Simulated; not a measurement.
# Pt2SiF6, PBE: a self-consistent calculation at fixed positions

Program: an electronic-structure code (development build), plane waves with its own PAW datasets. The cell is a known structure type with other elements put in, at an estimated volume. It was generated, and needn't be a real material.

## Input

Lengths are in Å, energies in eV and positions fractional. Keys for the starting density, mixing and convergence are left out.

```yaml
crystal:
  lattice:
    - [3.047939, 5.279184, 0.0]
    - [-3.047939, 5.279184, 0.0]
    - [0.0, 0.0, 5.054604]
  atoms:
    - { symbol: Pt, position: [0.33333, 0.33334, 0.33] }
    - { symbol: Pt, position: [0.66667, 0.66666, 0.67] }
    - { symbol: Si, position: [0.0, 0.0, 0.0] }
    - { symbol: F, position: [0.139, 0.722, 0.799] }
    - { symbol: F, position: [0.139, 0.139, 0.799] }
    - { symbol: F, position: [0.722, 0.139, 0.799] }
    - { symbol: F, position: [0.861, 0.278, 0.201] }
    - { symbol: F, position: [0.278, 0.861, 0.201] }
    - { symbol: F, position: [0.861, 0.861, 0.201] }
kpoints:
  mp_grid: { grid: [4, 4, 4], shift: [0.0, 0.0, 0.5] }
magnetization:
  spin_polarized: false
scf:
  occupations: { method: fermi_dirac }
  lower_state_search: "off"
hamiltonian:
  pseudopotentials: { kind: paw }
  xc: pbe
basis:
  ecutwfc: 420
```

## Result

- Free energy: -30525.4351 eV per cell, -3391.7150 eV per atom (its zero depends on the PAW datasets)
- Energy extrapolated to zero smearing: -30525.1464 eV per cell
- Valence electrons: 82
- k-points at the start of the run: 10
- Spin: not polarised

Electrons near each atom are the smooth valence density's integral over a sphere (radii in Å: Pt 1.40, Si 1.40, F 0.96). The spheres may overlap, only waves up to 11 Å⁻¹ are summed, and the values aren't ionic charges.

| Atom | Electrons |
|---|---|
| Pt 1 | 16.22 |
| Pt 2 | 16.22 |
| Si 3 | 5.91 |
| F 4 | 6.70 |
| F 5 | 6.70 |
| F 6 | 6.70 |
| F 7 | 6.70 |
| F 8 | 6.70 |
| F 9 | 6.70 |

Long-wave Fourier components of the smooth valence density, as its integral over the cell times exp(-iG·r), in electrons:

| h k l | d, Å | Re | Im |
|---|---|---|---|
| 1 1 0 | 5.279 | 1.93 | 0.00 |
| 0 1 0 | 5.279 | 1.93 | 0.00 |
| 1 0 0 | 5.279 | 1.93 | 0.00 |
| 0 0 1 | 5.055 | -0.17 | 0.00 |
| 1 1 1 | 3.651 | 24.0 | 0.00 |
| 1 1 -1 | 3.651 | -1.44 | 0.00 |
| 0 1 1 | 3.651 | -1.44 | 0.00 |
| 0 1 -1 | 3.651 | 24.0 | 0.00 |
| 1 0 1 | 3.651 | -1.44 | 0.00 |
| 1 0 -1 | 3.651 | 24.0 | 0.00 |
| 1 2 0 | 3.048 | 14.7 | 0.00 |
| 1 -1 0 | 3.048 | 14.7 | 0.00 |
| 2 1 0 | 3.048 | 14.7 | 0.00 |
| 2 2 0 | 2.640 | -22.1 | 0.00 |

This state isn't known to be the ground state.
